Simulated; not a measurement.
# O2Bi2F2Ca2, r2SCAN: a self-consistent calculation at fixed positions

Program: an electronic-structure code (development build), plane waves with its own PAW datasets. The cell is strained, with displaced atoms. It was generated, and needn't be a real material.

## Input

Lengths are in Å, energies in eV and positions fractional. Keys for the starting density, mixing and convergence are left out.

```yaml
crystal:
  lattice:
    - [2.613136, 2.645264, -0.058486]
    - [2.636566, -2.668694, 0.089022]
    - [-0.077421, 0.373999, -13.43485]
  atoms:
    - { symbol: O, position: [0.264055, 0.24166, 0.010657] }
    - { symbol: O, position: [0.748258, 0.739887, 0.000988] }
    - { symbol: Bi, position: [0.229046, 0.779994, 0.908191] }
    - { symbol: Bi, position: [0.735595, 0.24631, 0.101364] }
    - { symbol: F, position: [0.256016, 0.233192, 0.510099] }
    - { symbol: F, position: [0.755679, 0.774509, 0.50376] }
    - { symbol: Ca, position: [0.269871, 0.777866, 0.599524] }
    - { symbol: Ca, position: [0.744909, 0.241018, 0.39659] }
kpoints:
  mp_grid: { grid: [5, 5, 2], shift: [0.5, 0.5, 0.0] }
magnetization:
  spin_polarized: false
scf:
  occupations: { method: fermi_dirac, width: 0.0884 }
  lower_state_search: "off"
hamiltonian:
  pseudopotentials: { kind: paw }
  xc: r2scan
basis:
  ecutwfc: 500
```

## Result

- Free energy: -31224.9310 eV per cell, -3903.1164 eV per atom (its zero depends on the PAW datasets)
- Energy extrapolated to zero smearing: -31224.9184 eV per cell
- Valence electrons: 76
- k-points at the start of the run: 26
- Spin: not polarised

Electrons near each atom are the smooth valence density's integral over a sphere (radii in Å: O 0.95, Bi 1.40, F 0.96, Ca 1.40). The spheres may overlap, only waves up to 11 Å⁻¹ are summed, and the values aren't ionic charges.

| Atom | Electrons |
|---|---|
| O 1 | 5.75 |
| O 2 | 5.73 |
| Bi 3 | 12.76 |
| Bi 4 | 12.74 |
| F 5 | 6.78 |
| F 6 | 6.78 |
| Ca 7 | 8.53 |
| Ca 8 | 8.36 |

Long-wave Fourier components of the smooth valence density, as its integral over the cell times exp(-iG·r), in electrons:

| h k l | d, Å | Re | Im |
|---|---|---|---|
| 0 0 1 | 13.419 | 6.30 | -0.72 |
| 0 0 2 | 6.709 | 38.3 | -2.37 |
| 0 0 3 | 4.473 | -2.66 | 1.19 |
| 0 1 0 | 3.748 | 5.03 | -0.25 |
| 1 0 0 | 3.717 | -1.15 | 0.05 |
| 0 1 -1 | 3.655 | 16.9 | -1.14 |
| 1 0 1 | 3.611 | 18.5 | 0.66 |
| 0 1 1 | 3.567 | -18.9 | 1.45 |
| 1 0 -1 | 3.554 | -17.0 | -1.01 |
| 0 0 4 | 3.355 | -2.16 | -2.39 |
| 0 1 -2 | 3.340 | 8.28 | 0.78 |
| 1 0 2 | 3.295 | 3.08 | 1.21 |
| 1 0 -2 | 3.209 | -4.04 | -3.38 |
| 0 1 2 | 3.208 | -2.96 | 1.61 |

This state isn't known to be the ground state.
